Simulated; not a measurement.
# Ba2CaOsSi6, r2SCAN: a self-consistent calculation at fixed positions

Program: an electronic-structure code (development build), plane waves with its own PAW datasets. The cell is a known structure type with other elements put in, at an estimated volume. It was generated, and needn't be a real material.

## Input

Lengths are in Å, energies in eV and positions fractional. Keys for the starting density, mixing and convergence are left out.

```yaml
crystal:
  lattice:
    - [0.0, 4.6433, 4.6433]
    - [4.6433, 0.0, 4.6433]
    - [4.6433, 4.6433, 0.0]
  atoms:
    - { symbol: Ba, position: [0.25, 0.25, 0.25] }
    - { symbol: Ba, position: [0.75, 0.75, 0.75] }
    - { symbol: Ca, position: [0.5, 0.5, 0.5] }
    - { symbol: Os, position: [0.0, 0.0, 0.0] }
    - { symbol: Si, position: [0.767, 0.233, 0.233] }
    - { symbol: Si, position: [0.233, 0.767, 0.233] }
    - { symbol: Si, position: [0.233, 0.767, 0.767] }
    - { symbol: Si, position: [0.767, 0.233, 0.767] }
    - { symbol: Si, position: [0.233, 0.233, 0.767] }
    - { symbol: Si, position: [0.767, 0.767, 0.233] }
kpoints:
  mp_grid: { grid: [4, 4, 4], shift: [0.0, 0.0, 0.0] }
magnetization:
  spin_polarized: false
scf:
  occupations: { method: fermi_dirac }
  lower_state_search: "off"
hamiltonian:
  pseudopotentials: { kind: paw }
  xc: r2scan
basis:
  ecutwfc: 500
```

## Result

- Free energy: -28977.8762 eV per cell, -2897.7876 eV per atom (its zero depends on the PAW datasets)
- Energy extrapolated to zero smearing: -28977.8128 eV per cell
- Valence electrons: 70
- k-points at the start of the run: 8
- Spin: not polarised

Electrons near each atom are the smooth valence density's integral over a sphere (radii in Å: Ba 1.40, Ca 1.40, Os 1.40, Si 1.40). The spheres may overlap, only waves up to 11 Å⁻¹ are summed, and the values aren't ionic charges.

| Atom | Electrons |
|---|---|
| Ba 1 | 7.48 |
| Ba 2 | 7.48 |
| Ca 3 | 9.33 |
| Os 4 | 16.29 |
| Si 5 | 3.61 |
| Si 6 | 3.61 |
| Si 7 | 3.61 |
| Si 8 | 3.61 |
| Si 9 | 3.61 |
| Si 10 | 3.61 |

Long-wave Fourier components of the smooth valence density, as its integral over the cell times exp(-iG·r), in electrons:

| h k l | d, Å | Re | Im |
|---|---|---|---|
| 0 0 1 | 5.362 | 6.72 | 0.00 |
| 0 1 0 | 5.362 | 6.72 | 0.00 |
| 1 0 0 | 5.362 | 6.72 | 0.00 |
| 1 1 1 | 5.362 | 6.72 | 0.00 |
| 0 1 1 | 4.643 | 12.9 | 0.00 |
| 1 0 1 | 4.643 | 12.9 | 0.00 |
| 1 1 0 | 4.643 | 12.9 | 0.00 |
| 1 2 1 | 3.283 | 21.6 | 0.00 |
| 2 1 1 | 3.283 | 21.6 | 0.00 |
| 0 1 -1 | 3.283 | 21.6 | 0.00 |
| 1 0 -1 | 3.283 | 21.6 | 0.00 |
| 1 1 2 | 3.283 | 21.6 | 0.00 |
| 1 -1 0 | 3.283 | 21.6 | 0.00 |
| 0 1 2 | 2.800 | 3.16 | 0.00 |

This state isn't known to be the ground state.
